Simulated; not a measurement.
# Hg8I4O4, r2SCAN: a self-consistent calculation at fixed positions

Program: an electronic-structure code (development build), plane waves with its own PAW datasets. The cell is strained, with displaced atoms. It was generated, and needn't be a real material.

## Input

Lengths are in Å, energies in eV and positions fractional. Keys for the starting density, mixing and convergence are left out.

```yaml
crystal:
  lattice:
    - [0.020195, 6.876403, 0.033968]
    - [8.838777, -3.41274, -0.109023]
    - [1.424469, -0.028037, -6.601513]
  atoms:
    - { symbol: Hg, position: [0.768363, 0.817538, 0.788374] }
    - { symbol: Hg, position: [0.871094, 0.158691, 0.747311] }
    - { symbol: Hg, position: [0.245068, 0.159413, 0.218201] }
    - { symbol: Hg, position: [0.085394, 0.889737, 0.261328] }
    - { symbol: Hg, position: [0.313437, 0.488376, 0.784526] }
    - { symbol: Hg, position: [0.833124, 0.480754, 0.749163] }
    - { symbol: Hg, position: [0.625416, 0.508902, 0.165607] }
    - { symbol: Hg, position: [0.102848, 0.466848, 0.305376] }
    - { symbol: I, position: [0.503166, 0.244934, 0.634196] }
    - { symbol: I, position: [0.213065, 0.781855, 0.880143] }
    - { symbol: I, position: [0.56395, 0.768901, 0.353245] }
    - { symbol: I, position: [0.788945, 0.232964, 0.187897] }
    - { symbol: O, position: [0.678156, 0.595446, 0.824209] }
    - { symbol: O, position: [0.071461, 0.408894, 0.670961] }
    - { symbol: O, position: [0.323564, 0.378876, 0.159472] }
    - { symbol: O, position: [0.914511, 0.598876, 0.389056] }
kpoints:
  mp_grid: { grid: [3, 2, 3], shift: [0.5, 0.5, 0.5] }
magnetization:
  spin_polarized: false
scf:
  occupations: { method: fermi_dirac, width: 0.047 }
  lower_state_search: "off"
hamiltonian:
  pseudopotentials: { kind: paw }
  xc: r2scan
basis:
  ecutwfc: 500
```

## Result

- Free energy: -142999.0178 eV per cell, -8937.4386 eV per atom (its zero depends on the PAW datasets)
- Energy extrapolated to zero smearing: -142999.0178 eV per cell
- Valence electrons: 252
- k-points at the start of the run: 9
- Spin: not polarised

Electrons near each atom are the smooth valence density's integral over a sphere (radii in Å: Hg 1.40, I 1.40, O 0.95). The spheres may overlap, only waves up to 11 Å⁻¹ are summed, and the values aren't ionic charges.

| Atom | Electrons |
|---|---|
| Hg 1 | 18.67 |
| Hg 2 | 18.51 |
| Hg 3 | 18.97 |
| Hg 4 | 18.62 |
| Hg 5 | 18.90 |
| Hg 6 | 18.89 |
| Hg 7 | 18.62 |
| Hg 8 | 18.51 |
| I 9 | 15.13 |
| I 10 | 15.07 |
| I 11 | 15.06 |
| I 12 | 15.13 |
| O 13 | 5.80 |
| O 14 | 5.82 |
| O 15 | 5.76 |
| O 16 | 5.47 |

Long-wave Fourier components of the smooth valence density, as the integral over the cell of the density times exp(-iG·r), in electrons:

| h k l | d, Å | Re | Im |
|---|---|---|---|
| 0 1 0 | 8.630 | -43.1 | -9.60 |
| 0 0 1 | 6.586 | 8.99 | 0.19 |
| 1 0 0 | 6.405 | 17.1 | 11.2 |
| 1 -1 0 | 6.371 | 13.7 | -3.01 |
| 0 1 1 | 5.903 | -6.49 | -5.76 |
| 1 -1 -1 | 4.802 | 27.5 | 6.29 |
| 1 0 1 | 4.769 | -30.2 | -4.25 |
| 0 1 -1 | 4.753 | 3.80 | 16.3 |
| 1 0 -1 | 4.433 | 28.6 | -0.92 |
| 1 1 0 | 4.430 | 6.26 | -6.04 |
| 1 -2 0 | 4.396 | 3.73 | -22.8 |
| 1 -1 1 | 4.385 | -7.85 | -17.5 |
| 0 2 0 | 4.315 | -3.75 | 13.8 |
| 0 2 1 | 4.042 | 4.71 | -3.06 |

This state isn't known to be the ground state.
